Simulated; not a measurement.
# F4Se8Ga, RPBE: a self-consistent calculation at fixed positions

Program: an electronic-structure code (development build), plane waves with its own PAW datasets. The cell is a known structure type with other elements put in, then strained and with its atoms displaced. It was generated, and needn't be a real material.

## Input

Lengths are in Å, energies in eV and positions fractional. Keys for the starting density, mixing and convergence are left out.

```yaml
crystal:
  lattice:
    - [-0.1133, 4.956835, 4.826274]
    - [4.999563, -0.214, 4.926974]
    - [4.966403, 5.024375, -0.18084]
  atoms:
    - { symbol: F, position: [0.402781, 0.403788, 0.390184] }
    - { symbol: F, position: [0.813266, 0.387539, 0.39673] }
    - { symbol: F, position: [0.396379, 0.390706, 0.808275] }
    - { symbol: F, position: [0.399999, 0.814232, 0.391723] }
    - { symbol: Se, position: [0.64171, 0.63022, 0.626559] }
    - { symbol: Se, position: [0.099883, 0.6316, 0.628555] }
    - { symbol: Se, position: [0.640155, 0.624509, 0.102037] }
    - { symbol: Se, position: [0.621657, 0.101313, 0.631107] }
    - { symbol: Se, position: [0.133804, 0.134965, 0.143029] }
    - { symbol: Se, position: [0.602297, 0.123809, 0.135398] }
    - { symbol: Se, position: [0.136077, 0.139935, 0.591278] }
    - { symbol: Se, position: [0.137334, 0.600375, 0.132934] }
    - { symbol: Ga, position: [0.00479, 0.011002, 0.996102] }
kpoints:
  mp_grid: { grid: [3, 3, 3], shift: [0.0, 0.0, 0.5] }
magnetization:
  spin_polarized: false
scf:
  occupations: { method: methfessel_paxton, width: 0.1526 }
  lower_state_search: "off"
hamiltonian:
  pseudopotentials: { kind: paw }
  xc: rpbe
basis:
  ecutwfc: 420
```

## Result

- Free energy: -50816.1296 eV per cell, -3908.9330 eV per atom (its zero depends on the PAW datasets)
- Energy extrapolated to zero smearing: -50816.1263 eV per cell
- Valence electrons: 169
- k-points at the start of the run: 14
- Spin: not polarised

Electrons near each atom are the smooth valence density's integral over a sphere (radii in Å: F 0.96, Se 1.40, Ga 1.40). The spheres may overlap, only waves up to 11 Å⁻¹ are summed, and the values aren't ionic charges.

| Atom | Electrons |
|---|---|
| F 1 | 6.59 |
| F 2 | 6.59 |
| F 3 | 6.58 |
| F 4 | 6.58 |
| Se 5 | 14.42 |
| Se 6 | 14.40 |
| Se 7 | 14.40 |
| Se 8 | 14.38 |
| Se 9 | 14.81 |
| Se 10 | 14.72 |
| Se 11 | 14.69 |
| Se 12 | 14.65 |
| Ga 13 | 12.40 |

Long-wave Fourier components of the smooth valence density, as its integral over the cell times exp(-iG·r), in electrons:

| h k l | d, Å | Re | Im |
|---|---|---|---|
| 0 1 0 | 5.943 | -2.10 | -7.79 |
| 0 0 1 | 5.895 | -3.57 | -8.23 |
| 1 0 0 | 5.788 | -1.76 | -6.06 |
| 1 1 1 | 5.617 | -1.56 | 4.43 |
| 1 0 1 | 5.090 | 6.52 | 0.00 |
| 0 1 1 | 5.037 | 6.77 | -0.50 |
| 1 1 0 | 4.961 | 4.16 | -1.22 |
| 0 1 -1 | 3.657 | 12.3 | 0.70 |
| 1 -1 0 | 3.635 | 12.0 | -0.78 |
| 1 0 -1 | 3.565 | 12.5 | 0.33 |
| 1 1 2 | 3.529 | 12.9 | 1.94 |
| 1 2 1 | 3.505 | 12.6 | 2.25 |
| 2 1 1 | 3.457 | 12.9 | 0.50 |
| 1 -1 1 | 3.129 | 15.3 | 7.77 |

This state isn't known to be the ground state.
